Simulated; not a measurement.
# SnB2O6Mg, r2SCAN: a self-consistent calculation at fixed positions

Program: an electronic-structure code (development build), plane waves with its own PAW datasets. The cell is strained, with displaced atoms. It was generated, and needn't be a real material.

## Input

Lengths are in Å, energies in eV and positions fractional. Keys for the starting density, mixing and convergence are left out.

```yaml
crystal:
  lattice:
    - [2.479096, 4.224324, -0.029698]
    - [-2.294286, 4.117623, 0.05325]
    - [-2.44359, 1.351348, 5.161186]
  atoms:
    - { symbol: Sn, position: [0.50346, 0.998105, 0.498334] }
    - { symbol: B, position: [0.275761, 0.454959, 0.816405] }
    - { symbol: B, position: [0.734431, 0.531927, 0.195179] }
    - { symbol: O, position: [0.528288, 0.241028, 0.736185] }
    - { symbol: O, position: [0.239487, 0.777991, 0.738819] }
    - { symbol: O, position: [0.982194, 0.485599, 0.732342] }
    - { symbol: O, position: [0.475269, 0.755627, 0.261511] }
    - { symbol: O, position: [0.76521, 0.207542, 0.266434] }
    - { symbol: O, position: [0.023335, 0.501415, 0.265375] }
    - { symbol: Mg, position: [0.001015, 0.998145, 0.999509] }
kpoints:
  mp_grid: { grid: [5, 5, 4], shift: [0.0, 0.0, 0.5] }
magnetization:
  spin_polarized: false
scf:
  occupations: { method: gaussian, width: 0.0366 }
  lower_state_search: "off"
hamiltonian:
  pseudopotentials: { kind: paw }
  xc: r2scan
basis:
  ecutwfc: 500
```

## Result

- Free energy: -11695.5573 eV per cell, -1169.5557 eV per atom (its zero depends on the PAW datasets)
- Energy extrapolated to zero smearing: -11695.5573 eV per cell
- Valence electrons: 66
- k-points at the start of the run: 50
- Spin: not polarised

Electrons near each atom are the smooth valence density's integral over a sphere (radii in Å: Sn 1.40, B 1.15, O 0.95, Mg 1.40). The spheres may overlap, only waves up to 11 Å⁻¹ are summed, and the values aren't ionic charges.

| Atom | Electrons |
|---|---|
| Sn 1 | 12.12 |
| B 2 | 5.39 |
| B 3 | 5.51 |
| O 4 | 5.89 |
| O 5 | 5.95 |
| O 6 | 5.86 |
| O 7 | 5.91 |
| O 8 | 5.94 |
| O 9 | 5.90 |
| Mg 10 | 9.21 |

Long-wave Fourier components of the smooth valence density, as the integral over the cell of the density times exp(-iG·r), in electrons:

| h k l | d, Å | Re | Im |
|---|---|---|---|
| 0 0 1 | 5.113 | -4.02 | -0.12 |
| 1 0 0 | 4.041 | -1.30 | 0.10 |
| 1 1 0 | 4.015 | -0.81 | 0.21 |
| 0 1 1 | 3.958 | -0.58 | -0.14 |
| 1 0 -1 | 3.741 | 6.64 | -0.46 |
| 1 1 1 | 3.673 | 7.28 | 0.17 |
| 0 1 0 | 3.541 | 6.54 | -0.21 |
| 0 1 2 | 2.835 | 22.6 | 0.74 |
| 1 1 -1 | 2.813 | 22.2 | -0.24 |
| 1 0 1 | 2.800 | 22.0 | -0.47 |
| 0 0 2 | 2.557 | -11.7 | 0.33 |
| 1 0 -2 | 2.514 | -0.86 | 0.24 |
| 1 1 2 | 2.479 | -1.47 | 0.36 |
| 2 1 0 | 2.449 | 4.62 | -0.29 |

This state isn't known to be the ground state.
